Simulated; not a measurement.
# La2Bi4O8I2, PBE: a self-consistent calculation at fixed positions

Program: an electronic-structure code (development build), plane waves with its own PAW datasets. The cell is a slab in vacuum. It was generated, and needn't be a real material.

## Input

Lengths are in Å, energies in eV and positions fractional. Keys for the starting density, mixing and convergence are left out.

```yaml
crystal:
  lattice:
    - [3.890354, 0.0, 0.0]
    - [-0.015389, -3.884009, 0.0]
    - [0.0, 0.0, 30.392504]
  atoms:
    - { symbol: La, position: [0.009344, 0.99091, 0.11764] }
    - { symbol: La, position: [0.025681, 0.984354, 0.430005] }
    - { symbol: Bi, position: [0.500833, 0.489788, 0.03621] }
    - { symbol: Bi, position: [0.528557, 0.474768, 0.347984] }
    - { symbol: Bi, position: [0.515818, 0.49443, 0.202725] }
    - { symbol: Bi, position: [0.524436, 0.465313, 0.510874] }
    - { symbol: O, position: [0.996655, 0.501116, 0.070489] }
    - { symbol: O, position: [0.026933, 0.487987, 0.382127] }
    - { symbol: O, position: [0.506621, 0.008393, 0.072464] }
    - { symbol: O, position: [0.52045, 0.982263, 0.380693] }
    - { symbol: O, position: [0.009653, 0.487191, 0.16688] }
    - { symbol: O, position: [0.036091, 0.470001, 0.477269] }
    - { symbol: O, position: [0.507459, 0.004024, 0.167226] }
    - { symbol: O, position: [0.528996, 0.981833, 0.476747] }
    - { symbol: I, position: [0.023039, 0.989628, 0.273783] }
    - { symbol: I, position: [0.044121, 0.972434, 0.58456] }
kpoints:
  mp_grid: { grid: [5, 5, 1], shift: [0.5, 0.0, 0.0] }
magnetization:
  spin_polarized: false
scf:
  occupations: { method: fermi_dirac }
  lower_state_search: "off"
hamiltonian:
  pseudopotentials: { kind: paw }
  xc: pbe
basis:
  ecutwfc: 420
```

## Result

- Free energy: -81659.4321 eV per cell, -5103.7145 eV per atom (its zero depends on the PAW datasets)
- Energy extrapolated to zero smearing: -81659.3874 eV per cell
- Valence electrons: 164
- k-points at the start of the run: 13
- Spin: not polarised

Electrons near each atom are the smooth valence density's integral over a sphere (radii in Å: La 1.40, Bi 1.40, O 0.95, I 1.40). The spheres may overlap, only waves up to 11 Å⁻¹ are summed, and the values aren't ionic charges.

| Atom | Electrons |
|---|---|
| La 1 | 8.39 |
| La 2 | 8.40 |
| Bi 3 | 12.84 |
| Bi 4 | 12.83 |
| Bi 5 | 12.77 |
| Bi 6 | 12.82 |
| O 7 | 5.72 |
| O 8 | 5.73 |
| O 9 | 5.72 |
| O 10 | 5.74 |
| O 11 | 5.71 |
| O 12 | 5.75 |
| O 13 | 5.71 |
| O 14 | 5.75 |
| I 15 | 15.15 |
| I 16 | 15.02 |

Long-wave Fourier components of the smooth valence density, as the integral over the cell of the density times exp(-iG·r), in electrons:

| h k l | d, Å | Re | Im |
|---|---|---|---|
| 0 0 1 | 30.392 | -27.4 | -74.2 |
| 0 0 2 | 15.196 | 24.1 | -19.2 |
| 0 0 3 | 10.131 | -13.9 | -13.4 |
| 0 0 4 | 7.598 | -0.64 | -17.6 |
| 0 0 5 | 6.079 | 5.51 | -2.45 |
| 0 0 6 | 5.065 | -0.43 | -18.0 |
| 0 0 7 | 4.342 | -13.2 | -19.1 |
| 1 0 0 | 3.890 | -3.33 | -2.33 |
| 0 1 0 | 3.884 | -2.68 | -1.76 |
| 1 0 1 | 3.859 | -8.52 | 8.52 |
| 1 0 -1 | 3.859 | -11.5 | -4.11 |
| 0 1 1 | 3.853 | -12.4 | 5.96 |
| 0 1 -1 | 3.853 | -8.63 | -6.32 |
| 0 0 8 | 3.799 | -0.70 | 2.97 |

This state isn't known to be the ground state.
